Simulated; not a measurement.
# S4ZnIn2, ωPBEh: a self-consistent calculation at fixed positions

Program: an electronic-structure code (development build), plane waves with its own PAW datasets. The cell matches entry 8103710 of the Crystallography Open Database, at 1.004 times its volume per atom.

## Input

Lengths are in Å, energies in eV and positions fractional. Keys for the starting density, mixing and convergence are left out.

```yaml
crystal:
  lattice:
    - [3.855288, 0.0, 0.0]
    - [-1.927644, 3.338779, 0.0]
    - [-1.927644, 1.112926, 12.370297]
  atoms:
    - { symbol: S, position: [0.459, 0.541, 0.377] }
    - { symbol: S, position: [0.294, 0.706, 0.882] }
    - { symbol: S, position: [0.872, 0.128, 0.616] }
    - { symbol: S, position: [0.04, 0.96, 0.12] }
    - { symbol: Zn, position: [0.396, 0.604, 0.188] }
    - { symbol: In, position: [0.166, 0.834, 0.498] }
    - { symbol: In, position: [0.937, 0.063, 0.811] }
kpoints:
  mp_grid: { grid: [3, 3, 1], shift: [0, 0, 0] }
magnetization:
  spin_polarized: false
scf:
  occupations: { method: gaussian, width: 0.1082 }
hamiltonian:
  pseudopotentials: { kind: paw }
  xc: wpbeh
basis:
  ecutwfc: 420
```

## Result

The hybrid ran on the mesh above. Its free energy and density were then corrected to a 5×5×2 mesh, by adding the change that a PBE run showed between the two meshes.

- Free energy: -18133.8620 eV per cell, -2590.5517 eV per atom (its zero depends on the PAW datasets)
- Valence electrons: 62
- k-points at the start of the run: 4
- Spin: not polarised

Electrons near each atom are the smooth valence density's integral over a sphere (radii in Å: S 1.32, Zn 1.40, In 1.40). The spheres may overlap, only waves up to 11 Å⁻¹ are summed, and the values aren't ionic charges.

| Atom | Electrons |
|---|---|
| S 1 | 5.31 |
| S 2 | 5.46 |
| S 3 | 5.42 |
| S 4 | 5.36 |
| Zn 5 | 11.35 |
| In 6 | 11.31 |
| In 7 | 11.66 |

Long-wave Fourier components of the smooth valence density, as its integral over the cell times exp(-iG·r), in electrons:

| h k l | d, Å | Re | Im |
|---|---|---|---|
| 0 0 1 | 12.370 | -3.27 | 0.20 |
| 0 0 2 | 6.185 | -3.11 | 0.11 |
| 0 0 3 | 4.123 | -26.7 | -0.20 |
| 0 1 0 | 3.325 | 6.00 | 11.6 |
| 1 0 0 | 3.325 | 6.00 | -11.6 |
| 1 -1 -1 | 3.325 | 6.00 | 11.6 |
| 0 1 1 | 3.286 | 6.62 | 11.9 |
| 1 0 -1 | 3.286 | 6.62 | -11.9 |
| 1 -1 0 | 3.286 | 6.62 | 11.9 |
| 0 1 -1 | 3.142 | -10.0 | -16.1 |
| 1 0 1 | 3.142 | -10.0 | 16.1 |
| 1 -1 -2 | 3.142 | -10.0 | -16.1 |
| 0 0 4 | 3.093 | -2.85 | 0.89 |
| 1 0 -2 | 3.045 | 4.63 | -6.87 |

This state isn't known to be the ground state.
